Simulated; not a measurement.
# Pb2IrSe4, PBEsol with spin-orbit coupling: a self-consistent calculation at fixed positions

Program: an electronic-structure code (development build), plane waves with its own PAW datasets. The cell is a known structure type with other elements put in, at an estimated volume. It was generated, and needn't be a real material.

## Input

Lengths are in Å, energies in eV and positions fractional. Keys for the starting density, mixing and convergence are left out.

```yaml
crystal:
  lattice:
    - [0.0, 6.02690556, 0.0]
    - [6.02690556, 0.0, 0.0]
    - [3.01345228, 3.01345228, -5.6700215]
  atoms:
    - { symbol: Pb, position: [0.75, 0.25, 0.5] }
    - { symbol: Ir, position: [0.0, 0.0, 0.0], spin: 1, spin_axis: [0.73898, -0.43824, -0.51171] }
    - { symbol: Se, position: [0.403, 0.413, 0.724] }
    - { symbol: Se, position: [0.587, 0.127, 0.276] }
    - { symbol: Se, position: [0.873, 0.863, 0.724] }
    - { symbol: Se, position: [0.137, 0.597, 0.276] }
    - { symbol: Pb, position: [0.5, 0.5, 0.0] }
kpoints:
  mp_grid: { grid: [4, 4, 3], shift: [0.0, 0.0, 0.5] }
magnetization:
  noncollinear: true
  spin_orbit: true
scf:
  occupations: { method: methfessel_paxton, width: 0.0222 }
hamiltonian:
  pseudopotentials: { kind: paw_fr }
  xc: pbesol
basis:
  ecutwfc: 420
```

## Result

- Free energy: -57108.5145 eV per cell, -8158.3592 eV per atom (its zero depends on the PAW datasets)
- Energy extrapolated to zero smearing: -57108.5146 eV per cell
- Valence electrons: 109
- k-points at the start of the run: 48
- Spin: spinor wavefunctions
- Total spin moment of the cell: about (0.9, -0.2, 0.0) μB

Electrons near each atom are the smooth valence density's integral over a sphere (radii in Å: Pb 1.40, Ir 1.40, Se 1.40). The spheres may overlap, only waves up to 11 Å⁻¹ are summed, and the values aren't ionic charges. The spin moments are the program's own, under a smooth weight round each atom that overlaps its neighbours', so an atom can show some of a neighbour's spin and they needn't add up to the total.

| Atom | Electrons | Spin moment (x, y, z), μB |
|---|---|---|
| Pb 1 | 12.34 | -0.01, 0.00, 0.00 |
| Ir 2 | 15.43 | 0.65, -0.13, 0.00 |
| Se 3 | 15.04 | 0.01, 0.00, 0.00 |
| Se 4 | 15.04 | 0.01, 0.00, 0.00 |
| Se 5 | 15.04 | 0.01, 0.00, 0.00 |
| Se 6 | 15.04 | 0.01, 0.00, 0.00 |
| Pb 7 | 12.34 | -0.01, 0.00, 0.00 |

Long-wave Fourier components of the smooth valence density, as its integral over the cell times exp(-iG·r), in electrons:

| h k l | d, Å | Re | Im |
|---|---|---|---|
| 0 0 1 | 5.670 | 5.27 | 0.00 |
| 0 1 0 | 5.322 | -1.35 | -9.68 |
| 1 0 0 | 5.322 | -1.35 | 9.69 |
| 0 1 1 | 5.322 | -1.35 | 9.69 |
| 1 0 1 | 5.322 | -1.35 | -9.68 |
| 1 -1 0 | 4.262 | 13.6 | 0.00 |
| 1 1 1 | 4.262 | 13.6 | 0.00 |
| 1 1 0 | 3.407 | 27.8 | 45.4 |
| 1 -1 1 | 3.407 | 27.8 | 45.4 |
| 1 -1 -1 | 3.407 | 27.8 | -45.4 |
| 1 1 2 | 3.407 | 27.8 | -45.4 |
| 0 1 -1 | 3.202 | 7.45 | 8.55 |
| 1 0 -1 | 3.202 | 7.45 | -8.55 |
| 0 1 2 | 3.202 | 7.45 | -8.55 |

This state isn't known to be the ground state.
